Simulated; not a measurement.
# La2Cu2O3Se2, PBE: a self-consistent calculation at fixed positions

Program: an electronic-structure code (development build), plane waves with its own PAW datasets. The cell is a known structure type with other elements put in, at an estimated volume. It was generated, and needn't be a real material.

## Input

Lengths are in Å, energies in eV and positions fractional. Keys for the starting density, mixing and convergence are left out.

```yaml
crystal:
  lattice:
    - [0.0, 4.094683, 0.0]
    - [4.094683, 0.0, 0.0]
    - [2.047341, 2.047341, -9.268483]
  atoms:
    - { symbol: La, position: [0.68344, 0.68344, 0.63312] }
    - { symbol: La, position: [0.31656, 0.31656, 0.36688] }
    - { symbol: Cu, position: [0.0, 0.5, 0.0] }
    - { symbol: Cu, position: [0.5, 0.0, 0.0] }
    - { symbol: O, position: [0.25, 0.75, 0.5] }
    - { symbol: O, position: [0.75, 0.25, 0.5] }
    - { symbol: O, position: [0.5, 0.5, 0.0] }
    - { symbol: Se, position: [0.09516, 0.09516, 0.80968] }
    - { symbol: Se, position: [0.90484, 0.90484, 0.19032] }
kpoints:
  mp_grid: { grid: [5, 5, 2], shift: [0.0, 0.0, 0.5] }
magnetization:
  spin_polarized: false
scf:
  occupations: { method: fermi_dirac }
  lower_state_search: "off"
hamiltonian:
  pseudopotentials: { kind: paw }
  xc: pbe
basis:
  ecutwfc: 420
```

## Result

- Free energy: -38399.7775 eV per cell, -4266.6419 eV per atom (its zero depends on the PAW datasets)
- Energy extrapolated to zero smearing: -38399.6771 eV per cell
- Valence electrons: 110
- k-points at the start of the run: 15
- Spin: not polarised

Electrons near each atom are the smooth valence density's integral over a sphere (radii in Å: La 1.40, Cu 1.40, O 0.95, Se 1.40). The spheres may overlap, only waves up to 11 Å⁻¹ are summed, and the values aren't ionic charges.

| Atom | Electrons |
|---|---|
| La 1 | 8.24 |
| La 2 | 8.24 |
| Cu 3 | 18.45 |
| Cu 4 | 18.45 |
| O 5 | 5.70 |
| O 6 | 5.70 |
| O 7 | 5.58 |
| Se 8 | 15.04 |
| Se 9 | 15.04 |

Long-wave Fourier components of the smooth valence density, as its integral over the cell times exp(-iG·r), in electrons:

| h k l | d, Å | Re | Im |
|---|---|---|---|
| 0 0 1 | 9.268 | 29.0 | 0.00 |
| 0 0 2 | 4.634 | 28.7 | 0.00 |
| 0 1 0 | 3.998 | 11.1 | 0.00 |
| 0 1 1 | 3.998 | 11.1 | 0.00 |
| 1 0 0 | 3.998 | 11.1 | 0.00 |
| 1 0 1 | 3.998 | 11.1 | 0.00 |
| 0 1 2 | 3.413 | -0.70 | 0.00 |
| 0 1 -1 | 3.413 | -0.70 | 0.00 |
| 1 0 2 | 3.413 | -0.70 | 0.00 |
| 1 0 -1 | 3.413 | -0.70 | 0.00 |
| 0 0 3 | 3.090 | 11.3 | 0.00 |
| 1 1 1 | 2.895 | -4.23 | 0.00 |
| 1 -1 0 | 2.895 | -4.23 | 0.00 |
| 1 1 0 | 2.764 | -12.2 | 0.00 |

This state isn't known to be the ground state.
